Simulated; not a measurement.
# Dy4Pt4Si4, PBE: a self-consistent calculation at fixed positions

Program: an electronic-structure code (development build), plane waves with its own PAW datasets. The cell is strained, with displaced atoms. It was generated, and needn't be a real material.

## Input

Lengths are in Å, energies in eV and positions fractional. Keys for the starting density, mixing and convergence are left out.

```yaml
crystal:
  lattice:
    - [6.999629, 0.032927, 0.12345]
    - [0.020146, 4.22663, 0.015874]
    - [0.131818, 0.027704, 7.445184]
  atoms:
    - { symbol: Dy, position: [0.003637, 0.270974, 0.692843] }
    - { symbol: Dy, position: [0.491658, 0.726418, 0.190738] }
    - { symbol: Dy, position: [0.521475, 0.244706, 0.816722] }
    - { symbol: Dy, position: [0.993341, 0.743596, 0.311383] }
    - { symbol: Pt, position: [0.200533, 0.213768, 0.059641] }
    - { symbol: Pt, position: [0.312563, 0.744205, 0.569556] }
    - { symbol: Pt, position: [0.672919, 0.253889, 0.405477] }
    - { symbol: Pt, position: [0.799458, 0.746631, 0.912175] }
    - { symbol: Si, position: [0.301413, 0.268295, 0.43061] }
    - { symbol: Si, position: [0.201011, 0.717048, 0.939439] }
    - { symbol: Si, position: [0.820867, 0.265435, 0.057918] }
    - { symbol: Si, position: [0.681729, 0.768955, 0.568119] }
kpoints:
  mp_grid: { grid: [3, 4, 3], shift: [0.0, 0.5, 0.0] }
magnetization:
  spin_polarized: false
scf:
  occupations: { method: fermi_dirac }
  lower_state_search: "off"
hamiltonian:
  pseudopotentials: { kind: paw }
  xc: pbe
basis:
  ecutwfc: 420
```

## Result

- Free energy: -95054.3497 eV per cell, -7921.1958 eV per atom (its zero depends on the PAW datasets)
- Energy extrapolated to zero smearing: -95052.8621 eV per cell
- Valence electrons: 168
- k-points at the start of the run: 18
- Spin: not polarised

Electrons near each atom are the smooth valence density's integral over a sphere (radii in Å: Dy 1.40, Pt 1.40, Si 1.40). The spheres may overlap, only waves up to 11 Å⁻¹ are summed, and the values aren't ionic charges.

| Atom | Electrons |
|---|---|
| Dy 1 | 17.99 |
| Dy 2 | 18.04 |
| Dy 3 | 18.03 |
| Dy 4 | 17.97 |
| Pt 5 | 17.32 |
| Pt 6 | 17.24 |
| Pt 7 | 17.18 |
| Pt 8 | 17.25 |
| Si 9 | 3.75 |
| Si 10 | 3.80 |
| Si 11 | 3.70 |
| Si 12 | 3.63 |

Long-wave Fourier components of the smooth valence density, as its integral over the cell times exp(-iG·r), in electrons:

| h k l | d, Å | Re | Im |
|---|---|---|---|
| 0 0 1 | 7.442 | 1.73 | 0.23 |
| 1 0 0 | 6.996 | -3.72 | 0.90 |
| 1 0 1 | 5.189 | -3.71 | 3.47 |
| 1 0 -1 | 5.010 | -0.68 | -1.71 |
| 0 1 0 | 4.226 | -3.09 | 0.26 |
| 0 0 2 | 3.721 | -8.55 | 6.41 |
| 0 1 1 | 3.687 | 29.7 | -2.76 |
| 0 1 -1 | 3.664 | -23.7 | -2.86 |
| 1 1 0 | 3.632 | 0.92 | -1.19 |
| 1 -1 0 | 3.603 | -0.73 | -2.95 |
| 2 0 0 | 3.498 | 14.9 | -3.12 |
| 1 0 2 | 3.334 | -36.3 | -8.43 |
| 1 1 1 | 3.296 | -29.6 | -8.97 |
| 1 -1 1 | 3.258 | 30.2 | -4.32 |

This state isn't known to be the ground state.
